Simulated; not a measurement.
# Cr8Nb4, r2SCAN: a self-consistent calculation at fixed positions

Program: an electronic-structure code (development build), plane waves with its own PAW datasets. The cell is a known structure type with other elements put in, at an estimated volume. It was generated, and needn't be a real material.

## Input

Lengths are in Å, energies in eV and positions fractional. Keys for the starting density, mixing and convergence are left out.

```yaml
crystal:
  lattice:
    - [4.909883, 0.0, 0.0]
    - [-2.454941, 4.252088, 0.0]
    - [0.0, 0.0, 8.037253]
  atoms:
    - { symbol: Cr, position: [0.833, 0.666, 0.25] }
    - { symbol: Cr, position: [0.167, 0.833, 0.75] }
    - { symbol: Cr, position: [0.334, 0.167, 0.25] }
    - { symbol: Cr, position: [0.167, 0.334, 0.75] }
    - { symbol: Cr, position: [0.833, 0.167, 0.25] }
    - { symbol: Cr, position: [0.666, 0.833, 0.75] }
    - { symbol: Nb, position: [0.3333, 0.6667, 0.063] }
    - { symbol: Nb, position: [0.6666, 0.3333, 0.563] }
    - { symbol: Nb, position: [0.3333, 0.6667, 0.437] }
    - { symbol: Nb, position: [0.6667, 0.3334, 0.937] }
    - { symbol: Cr, position: [0.0, 0.0, 0.0] }
    - { symbol: Cr, position: [0.0, 0.0, 0.5] }
kpoints:
  mp_grid: { grid: [4, 4, 3], shift: [0.0, 0.0, 0.0] }
magnetization:
  spin_polarized: false
scf:
  occupations: { method: gaussian, width: 0.1445 }
  lower_state_search: "off"
hamiltonian:
  pseudopotentials: { kind: paw }
  xc: r2scan
basis:
  ecutwfc: 500
```

## Result

- Free energy: -45314.2006 eV per cell, -3776.1834 eV per atom (its zero depends on the PAW datasets)
- Energy extrapolated to zero smearing: -45314.1400 eV per cell
- Valence electrons: 164
- k-points at the start of the run: 17
- Spin: not polarised

Electrons near each atom are the smooth valence density's integral over a sphere (radii in Å: Cr 1.40, Nb 1.40). The spheres may overlap, only waves up to 11 Å⁻¹ are summed, and the values aren't ionic charges.

| Atom | Electrons |
|---|---|
| Cr 1 | 13.94 |
| Cr 2 | 13.94 |
| Cr 3 | 13.94 |
| Cr 4 | 13.94 |
| Cr 5 | 13.94 |
| Cr 6 | 13.94 |
| Nb 7 | 11.33 |
| Nb 8 | 11.33 |
| Nb 9 | 11.33 |
| Nb 10 | 11.33 |
| Cr 11 | 13.94 |
| Cr 12 | 13.94 |

Long-wave Fourier components of the smooth valence density, as its integral over the cell times exp(-iG·r), in electrons:

| h k l | d, Å | Re | Im |
|---|---|---|---|
| 1 0 0 | 4.252 | 15.4 | 0.00 |
| 0 1 0 | 4.252 | 15.4 | 0.00 |
| 1 -1 0 | 4.252 | 15.4 | -0.01 |
| 0 0 2 | 4.019 | -19.4 | 0.00 |
| 0 1 1 | 3.759 | -7.45 | 0.00 |
| 0 1 -1 | 3.759 | 7.44 | 0.00 |
| 1 0 1 | 3.759 | 7.45 | 0.00 |
| 1 0 -1 | 3.759 | -7.44 | 0.00 |
| 1 -1 1 | 3.759 | -7.45 | 0.00 |
| 1 -1 -1 | 3.759 | 7.45 | 0.00 |
| 1 0 2 | 2.921 | 0.17 | 0.00 |
| 1 0 -2 | 2.921 | 0.17 | 0.00 |
| 0 1 2 | 2.921 | 0.17 | 0.00 |
| 0 1 -2 | 2.921 | 0.17 | 0.00 |

This state isn't known to be the ground state.
